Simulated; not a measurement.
# SrN8Si6, a composed functional: a self-consistent calculation at fixed positions

Program: an electronic-structure code (development build), plane waves with its own PAW datasets. The cell is a crystal's, with a point defect. It was generated, and needn't be a real material.

## Input

Lengths are in Å, energies in eV and positions fractional. Keys for the starting density, mixing and convergence are left out.

```yaml
crystal:
  lattice:
    - [-0.068071, -0.061378, 4.909004]
    - [3.923314, -4.680477, 2.458008]
    - [3.908883, 4.610492, -2.56938]
  atoms:
    - { symbol: Sr, position: [0.654586, 0.504897, 0.501871] }
    - { symbol: "N", position: [0.116545, 0.197455, 0.824026] }
    - { symbol: "N", position: [0.475363, 0.809413, 0.190508] }
    - { symbol: "N", position: [0.018481, 0.976706, 0.376727] }
    - { symbol: Si, position: [0.593231, 0.014318, 0.618407] }
    - { symbol: "N", position: [0.981001, 0.625181, 0.002745] }
    - { symbol: "N", position: [0.59165, 0.376255, 0.990167] }
    - { symbol: Si, position: [0.786428, 0.882945, 0.126949] }
    - { symbol: Si, position: [0.516043, 0.129726, 0.886542] }
    - { symbol: Si, position: [0.310704, 0.037528, 0.364923] }
    - { symbol: Si, position: [0.98787, 0.960358, 0.634803] }
    - { symbol: "N", position: [0.283332, 0.651995, 0.944223] }
    - { symbol: Si, position: [0.976096, 0.352767, 0.044658] }
    - { symbol: "N", position: [0.227577, 0.713385, 0.730326] }
    - { symbol: "N", position: [0.208171, 0.289957, 0.316128] }
kpoints:
  mp_grid: { grid: [4, 3, 3], shift: [0.5, 0.0, 0.0] }
magnetization:
  spin_polarized: false
scf:
  occupations: { method: fermi_dirac, width: 0.0491 }
  lower_state_search: "off"
hamiltonian:
  pseudopotentials: { kind: paw }
  xc: { exchange: r2scan, correlation: pbe }
basis:
  ecutwfc: 500
```

## Result

- Free energy: -10460.4417 eV per cell, -697.3628 eV per atom (its zero depends on the PAW datasets)
- Energy extrapolated to zero smearing: -10460.4295 eV per cell
- Valence electrons: 74
- k-points at the start of the run: 18
- Spin: not polarised

Electrons near each atom are the smooth valence density's integral over a sphere (radii in Å: Sr 1.40, N 1.02, Si 1.40). The spheres may overlap, only waves up to 11 Å⁻¹ are summed, and the values aren't ionic charges.

| Atom | Electrons |
|---|---|
| Sr 1 | 7.95 |
| N 2 | 5.32 |
| N 3 | 4.95 |
| N 4 | 5.45 |
| Si 5 | 5.42 |
| N 6 | 5.00 |
| N 7 | 5.12 |
| Si 8 | 4.92 |
| Si 9 | 5.44 |
| Si 10 | 6.45 |
| Si 11 | 5.38 |
| N 12 | 4.75 |
| Si 13 | 5.26 |
| N 14 | 5.13 |
| N 15 | 5.20 |

Long-wave Fourier components of the smooth valence density, as the integral over the cell of the density times exp(-iG·r), in electrons:

| h k l | d, Å | Re | Im |
|---|---|---|---|
| 0 1 0 | 6.024 | -0.42 | 1.62 |
| 0 0 1 | 5.916 | 4.17 | -0.11 |
| 0 1 -1 | 4.613 | -6.33 | 3.75 |
| 1 1 -1 | 4.379 | 1.52 | 0.24 |
| 1 0 0 | 4.287 | 0.61 | -5.80 |
| 1 0 -1 | 4.212 | -0.79 | -4.16 |
| 1 1 0 | 4.105 | 4.65 | -4.54 |
| 0 1 1 | 3.914 | -6.21 | -0.67 |
| 1 1 -2 | 3.129 | 3.84 | 1.39 |
| 1 2 -1 | 3.115 | -1.52 | 0.18 |
| 1 -1 0 | 3.092 | 2.62 | -1.60 |
| 1 0 1 | 3.020 | 1.84 | -0.93 |
| 0 2 0 | 3.012 | -1.39 | -1.25 |
| 0 0 2 | 2.958 | 4.16 | 6.23 |

This state isn't known to be the ground state.
